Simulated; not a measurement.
# Ge4Cu2Ni4, r2SCAN: a self-consistent calculation at fixed positions

Program: an electronic-structure code (development build), plane waves with its own PAW datasets. The cell is a known structure type with other elements put in, then strained and with its atoms displaced. It was generated, and needn't be a real material.

## Input

Lengths are in Å, energies in eV and positions fractional. Keys for the starting density, mixing and convergence are left out.

```yaml
crystal:
  lattice:
    - [5.060574, 0.001509, -0.009866]
    - [0.001204, 3.995946, 0.018455]
    - [-0.013432, 0.031504, 6.810149]
  atoms:
    - { symbol: Ge, position: [0.266552, 0.483256, 0.811099] }
    - { symbol: Ge, position: [0.762179, 0.499275, 0.186139] }
    - { symbol: Cu, position: [0.01606, 0.978293, 7.0e-05] }
    - { symbol: Cu, position: [0.495178, 0.981183, 0.998699] }
    - { symbol: Ni, position: [0.248985, 0.505729, 0.157771] }
    - { symbol: Ni, position: [0.764116, 0.530962, 0.839722] }
    - { symbol: Ni, position: [0.99303, 0.502423, 0.501306] }
    - { symbol: Ni, position: [0.493055, 0.510884, 0.496077] }
    - { symbol: Ge, position: [0.255432, 0.013192, 0.373518] }
    - { symbol: Ge, position: [0.760337, 0.991643, 0.623769] }
kpoints:
  mp_grid: { grid: [4, 5, 3], shift: [0.0, 0.5, 0.0] }
magnetization:
  spin_polarized: false
scf:
  occupations: { method: fermi_dirac }
  lower_state_search: "off"
hamiltonian:
  pseudopotentials: { kind: paw }
  xc: r2scan
basis:
  ecutwfc: 500
```

## Result

- Free energy: -53856.5821 eV per cell, -5385.6582 eV per atom (its zero depends on the PAW datasets)
- Energy extrapolated to zero smearing: -53856.5005 eV per cell
- Valence electrons: 166
- k-points at the start of the run: 31
- Spin: not polarised

Electrons near each atom are the smooth valence density's integral over a sphere (radii in Å: Ge 1.40, Cu 1.40, Ni 1.38). The spheres may overlap, only waves up to 11 Å⁻¹ are summed, and the values aren't ionic charges.

| Atom | Electrons |
|---|---|
| Ge 1 | 13.13 |
| Ge 2 | 13.11 |
| Cu 3 | 18.74 |
| Cu 4 | 18.71 |
| Ni 5 | 18.00 |
| Ni 6 | 17.95 |
| Ni 7 | 18.00 |
| Ni 8 | 17.98 |
| Ge 9 | 13.00 |
| Ge 10 | 13.02 |

Long-wave Fourier components of the smooth valence density, as its integral over the cell times exp(-iG·r), in electrons:

| h k l | d, Å | Re | Im |
|---|---|---|---|
| 0 0 1 | 6.810 | 12.0 | -0.06 |
| 1 0 0 | 5.061 | 1.50 | -2.30 |
| 1 0 -1 | 4.069 | 21.3 | -2.66 |
| 1 0 1 | 4.054 | -20.6 | -1.96 |
| 0 1 0 | 3.996 | -28.6 | 7.37 |
| 0 1 1 | 3.460 | 19.5 | 4.64 |
| 0 1 -1 | 3.433 | 23.4 | 3.96 |
| 0 0 2 | 3.405 | 33.0 | 0.27 |
| 1 1 0 | 3.137 | -5.11 | -1.78 |
| 1 -1 0 | 3.135 | 3.37 | -1.64 |
| 1 -1 -1 | 2.858 | 7.45 | -6.98 |
| 1 1 1 | 2.854 | -9.76 | -3.31 |
| 1 1 -1 | 2.844 | 7.30 | 1.85 |
| 1 -1 1 | 2.837 | -8.39 | 1.18 |

This state isn't known to be the ground state.
